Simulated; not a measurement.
# ZrRbCsCl6, PBE: a self-consistent calculation at fixed positions

Program: an electronic-structure code (development build), plane waves with its own PAW datasets. The cell is a crystal's, with a point defect. It was generated, and needn't be a real material.

## Input

Lengths are in Å, energies in eV and positions fractional. Keys for the starting density, mixing and convergence are left out.

```yaml
crystal:
  lattice:
    - [-0.293128, 5.081197, 5.130649]
    - [4.898568, -0.275425, 5.112945]
    - [4.83763, 5.002556, -0.214487]
  atoms:
    - { symbol: Zr, position: [0.991554, 0.002437, 0.011089] }
    - { symbol: Rb, position: [0.239506, 0.261976, 0.2582] }
    - { symbol: Cs, position: [0.749866, 0.733748, 0.754051] }
    - { symbol: Cl, position: [0.766139, 0.229148, 0.244913] }
    - { symbol: Cl, position: [0.233303, 0.769446, 0.232157] }
    - { symbol: Cl, position: [0.244861, 0.763093, 0.761354] }
    - { symbol: Cl, position: [0.751591, 0.238935, 0.768034] }
    - { symbol: Cl, position: [0.234315, 0.255979, 0.769534] }
    - { symbol: Cl, position: [0.755702, 0.753616, 0.24315] }
kpoints:
  mp_grid: { grid: [3, 3, 3], shift: [0.5, 0.0, 0.5] }
magnetization:
  spin_polarized: false
scf:
  occupations: { method: fermi_dirac }
  lower_state_search: "off"
hamiltonian:
  pseudopotentials: { kind: paw }
  xc: pbe
total_charge: -2
basis:
  ecutwfc: 420
```

## Result

- Free energy: -19602.9434 eV per cell, -2178.1048 eV per atom (its zero depends on the PAW datasets)
- Energy extrapolated to zero smearing: -19602.7982 eV per cell
- Valence electrons: 74
- k-points at the start of the run: 14
- Spin: not polarised

Electrons near each atom are the smooth valence density's integral over a sphere (radii in Å: Zr 1.40, Rb 1.40, Cs 1.40, Cl 1.28). The spheres may overlap, only waves up to 11 Å⁻¹ are summed, and the values aren't ionic charges.

| Atom | Electrons |
|---|---|
| Zr 1 | 10.52 |
| Rb 2 | 7.46 |
| Cs 3 | 6.74 |
| Cl 4 | 6.38 |
| Cl 5 | 6.35 |
| Cl 6 | 6.32 |
| Cl 7 | 6.31 |
| Cl 8 | 6.29 |
| Cl 9 | 6.30 |

Long-wave Fourier components of the smooth valence density, as its integral over the cell times exp(-iG·r), in electrons:

| h k l | d, Å | Re | Im |
|---|---|---|---|
| 1 0 0 | 6.086 | 12.6 | 0.08 |
| 0 1 0 | 6.050 | 10.9 | -0.63 |
| 0 0 1 | 5.950 | 12.5 | -1.17 |
| 1 1 1 | 5.630 | 12.1 | 0.25 |
| 1 1 0 | 5.222 | 8.13 | -0.09 |
| 1 0 1 | 5.167 | 8.25 | -1.33 |
| 0 1 1 | 5.002 | 8.15 | -1.53 |
| 0 1 -1 | 3.749 | 7.98 | 1.37 |
| 1 -1 0 | 3.728 | 7.98 | 1.25 |
| 1 0 -1 | 3.700 | 7.82 | 1.57 |
| 2 1 1 | 3.601 | 7.52 | -0.60 |
| 1 2 1 | 3.530 | 7.37 | 0.28 |
| 1 1 2 | 3.473 | 7.25 | -1.48 |
| 1 -1 1 | 3.194 | 6.27 | -1.37 |

This state isn't known to be the ground state.
